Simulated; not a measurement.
# Pd4Dy2, a composed functional: a self-consistent calculation at fixed positions

Program: an electronic-structure code (development build), plane waves with its own PAW datasets. The cell is a known structure type with other elements put in, then strained and with its atoms displaced. It was generated, and needn't be a real material.

## Input

Lengths are in Å, energies in eV and positions fractional. Keys for the starting density, mixing and convergence are left out.

```yaml
crystal:
  lattice:
    - [0.016329, 3.716433, 3.790059]
    - [3.721595, 0.014357, 3.792031]
    - [3.726581, 3.723392, 0.00937]
  atoms:
    - { symbol: Pd, position: [0.630019, 0.64116, 0.620259] }
    - { symbol: Pd, position: [0.122006, 0.633345, 0.624703] }
    - { symbol: Pd, position: [0.609962, 0.630574, 0.113847] }
    - { symbol: Pd, position: [0.630509, 0.134099, 0.604226] }
    - { symbol: Dy, position: [0.992926, 0.998205, 0.998601] }
    - { symbol: Dy, position: [0.252732, 0.239178, 0.255593] }
kpoints:
  mp_grid: { grid: [4, 4, 4], shift: [0.5, 0.5, 0.0] }
magnetization:
  spin_polarized: false
scf:
  occupations: { method: fermi_dirac, width: 0.1383 }
  lower_state_search: standard
hamiltonian:
  pseudopotentials: { kind: paw }
  xc: { exchange: r2scan, correlation: pbesol }
basis:
  ecutwfc: 500
```

## Result

- Free energy: -49230.2930 eV per cell, -8205.0488 eV per atom (its zero depends on the PAW datasets)
- Energy extrapolated to zero smearing: -49229.8108 eV per cell
- Valence electrons: 112
- k-points at the start of the run: 32
- Spin: not polarised

Electrons near each atom are the smooth valence density's integral over a sphere (radii in Å: Pd 1.40, Dy 1.40). The spheres may overlap, only waves up to 11 Å⁻¹ are summed, and the values aren't ionic charges.

| Atom | Electrons |
|---|---|
| Pd 1 | 17.62 |
| Pd 2 | 17.61 |
| Pd 3 | 17.61 |
| Pd 4 | 17.61 |
| Dy 5 | 17.93 |
| Dy 6 | 17.92 |

Long-wave Fourier components of the smooth valence density, as its integral over the cell times exp(-iG·r), in electrons:

| h k l | d, Å | Re | Im |
|---|---|---|---|
| 1 1 1 | 4.332 | -2.80 | -6.43 |
| 0 0 1 | 4.317 | -6.45 | 4.15 |
| 0 1 0 | 4.309 | -2.55 | 6.53 |
| 1 0 0 | 4.306 | -5.34 | 5.55 |
| 1 1 0 | 3.786 | 0.72 | 0.15 |
| 0 1 1 | 3.716 | -3.11 | -0.18 |
| 1 0 1 | 3.713 | -1.21 | 1.40 |
| 1 2 1 | 2.656 | 23.0 | 4.27 |
| 2 1 1 | 2.654 | 22.7 | 5.15 |
| 0 1 -1 | 2.648 | 23.0 | 2.34 |
| 1 0 -1 | 2.648 | 22.7 | -2.20 |
| 1 1 2 | 2.634 | 22.8 | 0.73 |
| 1 -1 0 | 2.619 | 22.5 | 0.50 |
| 2 2 1 | 2.280 | 19.7 | -24.7 |

This state isn't known to be the ground state.
